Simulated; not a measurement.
# TmF2, r2SCAN +U with spin-orbit coupling: a self-consistent calculation at fixed positions

Program: an electronic-structure code (development build), plane waves with its own PAW datasets. The cell is a known structure type with other elements put in, at an estimated volume, with no exact symmetry. It was generated, and needn't be a real material.

## Input

Lengths are in Å, energies in eV and positions fractional. Keys for the starting density, mixing and convergence are left out.

```yaml
crystal:
  lattice:
    - [0.0, 2.77049577, 2.77049577]
    - [2.77049577, 0.0, 2.77049577]
    - [2.77049577, 2.77049577, 0.0]
  atoms:
    - { symbol: Tm, position: [0.017185119, 0.007465832, 0.975570924] }
    - { symbol: F, position: [0.243156792, 0.246437523, 0.223383614] }
    - { symbol: F, position: [0.761087844, 0.78293398, 0.735456609] }
kpoints:
  mp_grid: { grid: [6, 6, 6], shift: [0.0, 0.0, 0.0] }
magnetization:
  noncollinear: true
  spin_orbit: true
scf:
  occupations: { method: fermi_dirac, width: 0.0121 }
hamiltonian:
  pseudopotentials: { kind: paw_fr }
  xc: r2scan
  hubbard:
    projectors: all-electron-ortho-atomic
    sites: [{ species: Tm, l: f, u_eff: 6.93 }]
basis:
  ecutwfc: 500
```

## Result

- Free energy: -14522.9077 eV per cell, -4840.9692 eV per atom (its zero depends on the PAW datasets)
- Energy extrapolated to zero smearing: -14522.9004 eV per cell
- Valence electrons: 37
- k-points at the start of the run: 112
- Spin: spinor wavefunctions, with every site's spin moment under 0.01 μB

Electrons near each atom are the smooth valence density's integral over a sphere (radii in Å: Tm 1.40, F 0.96). The spheres may overlap, only waves up to 11 Å⁻¹ are summed, and the values aren't ionic charges.

| Atom | Electrons |
|---|---|
| Tm 1 | 20.90 |
| F 2 | 6.77 |
| F 3 | 6.76 |

Eigenvalues of the Hubbard occupation matrices (spin and orbital together):

- Tm 1 4f: 0.42 0.42 1.00 1.00 1.00 1.00 1.00 1.00 1.00 1.00 1.00 1.00 1.00 1.00

Long-wave Fourier components of the smooth valence density, as its integral over the cell times exp(-iG·r), in electrons:

| h k l | d, Å | Re | Im |
|---|---|---|---|
| 0 0 1 | 3.199 | 16.7 | 2.58 |
| 0 1 0 | 3.199 | 17.8 | -0.90 |
| 1 0 0 | 3.199 | 17.0 | -1.78 |
| 1 1 1 | 3.199 | 14.1 | -0.08 |
| 0 1 1 | 2.771 | 4.66 | 1.23 |
| 1 0 1 | 2.771 | 4.72 | -0.53 |
| 1 1 0 | 2.771 | 4.65 | -1.25 |
| 1 2 1 | 1.959 | 19.0 | -1.07 |
| 2 1 1 | 1.959 | 19.1 | -1.18 |
| 0 1 -1 | 1.959 | 19.0 | -4.02 |
| 1 0 -1 | 1.959 | 18.9 | -4.10 |
| 1 1 2 | 1.959 | 18.9 | 2.91 |
| 1 -1 0 | 1.959 | 19.3 | -0.08 |
| 0 1 2 | 1.671 | 8.10 | 2.27 |

A later search on this cell and these settings reached a state 741 meV per atom lower, so the state above isn't the ground state. An open f shell has many self-consistent states, and a run often ends in a higher one.
